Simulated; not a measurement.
# Cu2O6V2, a composed functional: a self-consistent calculation at fixed positions

Program: an electronic-structure code (development build), plane waves with its own PAW datasets. The cell matches entry 1530636 of the Crystallography Open Database, at 0.981 times its volume per atom.

## Input

Lengths are in Å, energies in eV and positions fractional. Keys for the starting density, mixing and convergence are left out.

```yaml
crystal:
  lattice:
    - [2.466987, 4.272945, 0.0]
    - [-2.466987, 4.272945, 0.0]
    - [0.0, -2.84863, 4.664554]
  atoms:
    - { symbol: Cu, position: [0.14183, 0.14183, 0.42549] }
    - { symbol: Cu, position: [0.85817, 0.85817, 0.57451] }
    - { symbol: O, position: [0.44695, 0.71405, 0.2295] }
    - { symbol: O, position: [0.0685, 0.44695, 0.2295] }
    - { symbol: O, position: [0.71405, 0.0685, 0.2295] }
    - { symbol: O, position: [0.55305, 0.28595, 0.7705] }
    - { symbol: O, position: [0.9315, 0.55305, 0.7705] }
    - { symbol: O, position: [0.28595, 0.9315, 0.7705] }
    - { symbol: V, position: [0.35471, 0.35471, 0.06413] }
    - { symbol: V, position: [0.64529, 0.64529, 0.93587] }
kpoints:
  mp_grid: { grid: [5, 5, 4], shift: [0.5, 0.5, 0.5] }
magnetization:
  spin_polarized: false
scf:
  occupations: { method: cold, width: 0.2341 }
  lower_state_search: "off"
hamiltonian:
  pseudopotentials: { kind: paw }
  xc: { exchange: { slater: 0.23, pbe: 0.77 }, correlation: pbe }
basis:
  ecutwfc: 420
```

## Result

- Free energy: -22372.7639 eV per cell, -2237.2764 eV per atom (its zero depends on the PAW datasets)
- Energy extrapolated to zero smearing: -22372.7639 eV per cell
- Valence electrons: 100
- k-points at the start of the run: 50
- Spin: not polarised

Electrons near each atom are the smooth valence density's integral over a sphere (radii in Å: Cu 1.40, O 0.95, V 1.40). The spheres may overlap, only waves up to 11 Å⁻¹ are summed, and the values aren't ionic charges.

| Atom | Electrons |
|---|---|
| Cu 1 | 18.69 |
| Cu 2 | 18.69 |
| O 3 | 5.72 |
| O 4 | 5.72 |
| O 5 | 5.72 |
| O 6 | 5.72 |
| O 7 | 5.72 |
| O 8 | 5.72 |
| V 9 | 13.96 |
| V 10 | 13.96 |

Long-wave Fourier components of the smooth valence density, as its integral over the cell times exp(-iG·r), in electrons:

| h k l | d, Å | Re | Im |
|---|---|---|---|
| 0 0 1 | 4.665 | -6.68 | 0.00 |
| 0 1 0 | 4.087 | 5.69 | 0.00 |
| 1 0 0 | 4.087 | 5.69 | 0.00 |
| 1 1 -1 | 4.087 | 5.69 | 0.00 |
| 0 1 -1 | 3.647 | -13.7 | 0.00 |
| 1 0 -1 | 3.647 | -13.7 | 0.00 |
| 1 1 0 | 3.647 | -13.7 | 0.00 |
| 0 1 1 | 2.707 | -36.9 | 0.00 |
| 1 0 1 | 2.707 | -36.9 | 0.00 |
| 1 1 -2 | 2.707 | -36.9 | 0.00 |
| 1 2 -1 | 2.467 | 29.3 | 0.00 |
| 1 -1 0 | 2.467 | 29.3 | 0.00 |
| 2 1 -1 | 2.467 | 29.3 | 0.00 |
| 0 1 -2 | 2.341 | -3.05 | 0.00 |

This state isn't known to be the ground state.
